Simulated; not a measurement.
# Sc8Sb4, a composed functional: a self-consistent calculation at fixed positions

Program: an electronic-structure code (development build), plane waves with its own PAW datasets. The cell is a slab in vacuum. It was generated, and needn't be a real material.

## Input

Lengths are in Å, energies in eV and positions fractional. Keys for the starting density, mixing and convergence are left out.

```yaml
crystal:
  lattice:
    - [4.122386, 0.0, 0.0]
    - [-0.20154, -8.906289, 0.0]
    - [0.0, 0.0, 23.51017972]
  atoms:
    - { symbol: Sc, position: [0.767336, 0.215754, 0.47930266] }
    - { symbol: Sc, position: [0.719427, 0.476472, 0.63845449] }
    - { symbol: Sc, position: [0.232901, 0.102756, 0.40346844] }
    - { symbol: Sc, position: [0.272537, 0.341743, 0.56025251] }
    - { symbol: Sc, position: [0.225538, 0.479424, 0.42909543] }
    - { symbol: Sc, position: [0.246764, 0.718908, 0.5832586] }
    - { symbol: Sc, position: [0.765126, 0.829109, 0.4578276] }
    - { symbol: Sc, position: [0.76091, 0.101652, 0.61215682] }
    - { symbol: Sb, position: [0.269997, 0.766564, 0.36854868] }
    - { symbol: Sb, position: [0.257865, 0.030621, 0.52597983] }
    - { symbol: Sb, position: [0.758431, 0.296355, 0.36154551] }
    - { symbol: Sb, position: [0.73862, 0.551562, 0.51447882] }
kpoints:
  mp_grid: { grid: [5, 2, 1], shift: [0.5, 0.0, 0.0] }
magnetization:
  spin_polarized: false
scf:
  occupations: { method: fermi_dirac }
  lower_state_search: "off"
hamiltonian:
  pseudopotentials: { kind: paw }
  xc:
    exchange: { pbe: { weight: 1.0, kappa: 1.216, mu: 0.2249 } }
    correlation: pbe
efield:
  axis: 3
  dipole_correction: true
basis:
  ecutwfc: 420
```

## Result

- Free energy: -43107.0889 eV per cell, -3592.2574 eV per atom (its zero depends on the PAW datasets)
- Energy extrapolated to zero smearing: -43106.8380 eV per cell
- Valence electrons: 148
- k-points at the start of the run: 6
- Spin: not polarised

Electrons near each atom are the smooth valence density's integral over a sphere (radii in Å: Sc 1.40, Sb 1.40). The spheres may overlap, only waves up to 11 Å⁻¹ are summed, and the values aren't ionic charges.

| Atom | Electrons |
|---|---|
| Sc 1 | 9.74 |
| Sc 2 | 9.41 |
| Sc 3 | 9.56 |
| Sc 4 | 9.66 |
| Sc 5 | 9.46 |
| Sc 6 | 9.35 |
| Sc 7 | 9.45 |
| Sc 8 | 9.37 |
| Sb 9 | 13.11 |
| Sb 10 | 13.36 |
| Sb 11 | 13.23 |
| Sb 12 | 13.38 |

Long-wave Fourier components of the smooth valence density, as the integral over the cell of the density times exp(-iG·r), in electrons:

| h k l | d, Å | Re | Im |
|---|---|---|---|
| 0 0 1 | 23.510 | -124 | -8.90 |
| 0 0 2 | 11.755 | 66.5 | 10.3 |
| 0 1 0 | 8.906 | -6.47 | -12.2 |
| 0 1 1 | 8.329 | 4.27 | 5.53 |
| 0 1 -1 | 8.329 | 3.72 | 13.8 |
| 0 0 3 | 7.837 | -9.31 | -2.77 |
| 0 1 2 | 7.099 | 0.55 | 1.64 |
| 0 1 -2 | 7.099 | 1.86 | -9.26 |
| 0 1 3 | 5.883 | -3.53 | -4.65 |
| 0 1 -3 | 5.883 | -5.47 | 1.99 |
| 0 0 4 | 5.878 | -20.5 | -8.19 |
| 0 1 4 | 4.906 | 2.23 | 2.56 |
| 0 1 -4 | 4.906 | 4.25 | 2.98 |
| 0 0 5 | 4.702 | 17.9 | 14.9 |

This state isn't known to be the ground state.
